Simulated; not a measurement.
# Dy2Pb6Sn2Lu2Au2, PBEsol: a self-consistent calculation at fixed positions

Program: an electronic-structure code (development build), plane waves with its own PAW datasets. The cell is a stack of two films. It was generated, and needn't be a real material.

## Input

Lengths are in Å, energies in eV and positions fractional. Keys for the starting density, mixing and convergence are left out.

```yaml
crystal:
  lattice:
    - [4.830767, -0.002834, -0.041186]
    - [0.002834, -4.895329, 0.014815]
    - [-0.151105, -0.054352, 17.345984]
  atoms:
    - { symbol: Dy, position: [0.629808, 0.290658, 0.21255] }
    - { symbol: Dy, position: [0.632116, 0.281102, 0.503228] }
    - { symbol: Pb, position: [0.127379, 0.775731, 0.21305] }
    - { symbol: Pb, position: [0.108606, 0.781568, 0.499406] }
    - { symbol: Pb, position: [0.124125, 0.280845, 0.075876] }
    - { symbol: Pb, position: [0.116667, 0.289384, 0.357869] }
    - { symbol: Pb, position: [0.621099, 0.786053, 0.071247] }
    - { symbol: Pb, position: [0.632214, 0.786591, 0.359417] }
    - { symbol: Sn, position: [0.331282, 0.079557, 0.738046] }
    - { symbol: Sn, position: [0.824724, 0.586254, 0.921288] }
    - { symbol: Lu, position: [0.823865, 0.582685, 0.738899] }
    - { symbol: Lu, position: [0.330436, 0.099773, 0.919976] }
    - { symbol: Au, position: [0.835347, 0.09076, 0.645572] }
    - { symbol: Au, position: [0.336717, 0.596358, 0.832096] }
kpoints:
  mp_grid: { grid: [4, 4, 1], shift: [0.0, 0.5, 0.5] }
magnetization:
  spin_polarized: false
scf:
  occupations: { method: methfessel_paxton, width: 0.0154 }
  lower_state_search: "off"
hamiltonian:
  pseudopotentials: { kind: paw }
  xc: pbesol
basis:
  ecutwfc: 420
```

## Result

- Free energy: -158656.0646 eV per cell, -11332.5760 eV per atom (its zero depends on the PAW datasets)
- Energy extrapolated to zero smearing: -158656.0643 eV per cell
- Valence electrons: 240
- k-points at the start of the run: 8
- Spin: not polarised

Electrons near each atom are the smooth valence density's integral over a sphere (radii in Å: Dy 1.40, Pb 1.40, Sn 1.40, Lu 1.40, Au 1.40). The spheres may overlap, only waves up to 11 Å⁻¹ are summed, and the values aren't ionic charges.

| Atom | Electrons |
|---|---|
| Dy 1 | 17.86 |
| Dy 2 | 17.85 |
| Pb 3 | 12.03 |
| Pb 4 | 12.00 |
| Pb 5 | 12.06 |
| Pb 6 | 12.02 |
| Pb 7 | 12.05 |
| Pb 8 | 12.02 |
| Sn 9 | 12.22 |
| Sn 10 | 12.27 |
| Lu 11 | 22.78 |
| Lu 12 | 22.79 |
| Au 13 | 17.86 |
| Au 14 | 18.00 |

Long-wave Fourier components of the smooth valence density, as its integral over the cell times exp(-iG·r), in electrons:

| h k l | d, Å | Re | Im |
|---|---|---|---|
| 0 0 1 | 17.344 | 10.4 | 22.2 |
| 0 0 2 | 8.672 | -16.5 | 13.3 |
| 0 0 3 | 5.781 | -14.2 | -3.67 |
| 0 1 0 | 4.895 | -3.93 | -11.7 |
| 1 0 0 | 4.830 | -6.97 | 10.7 |
| 0 1 1 | 4.719 | -14.1 | 4.25 |
| 0 1 -1 | 4.704 | 1.64 | 10.7 |
| 1 0 -1 | 4.674 | -12.4 | -30.6 |
| 1 0 1 | 4.633 | -12.2 | -23.9 |
| 0 0 4 | 4.336 | 13.4 | 23.0 |
| 0 1 2 | 4.274 | 4.28 | -25.2 |
| 0 1 -2 | 4.252 | 28.9 | 3.36 |
| 1 0 -2 | 4.251 | -37.4 | 7.75 |
| 1 0 2 | 4.189 | 27.9 | -24.2 |

This state isn't known to be the ground state.
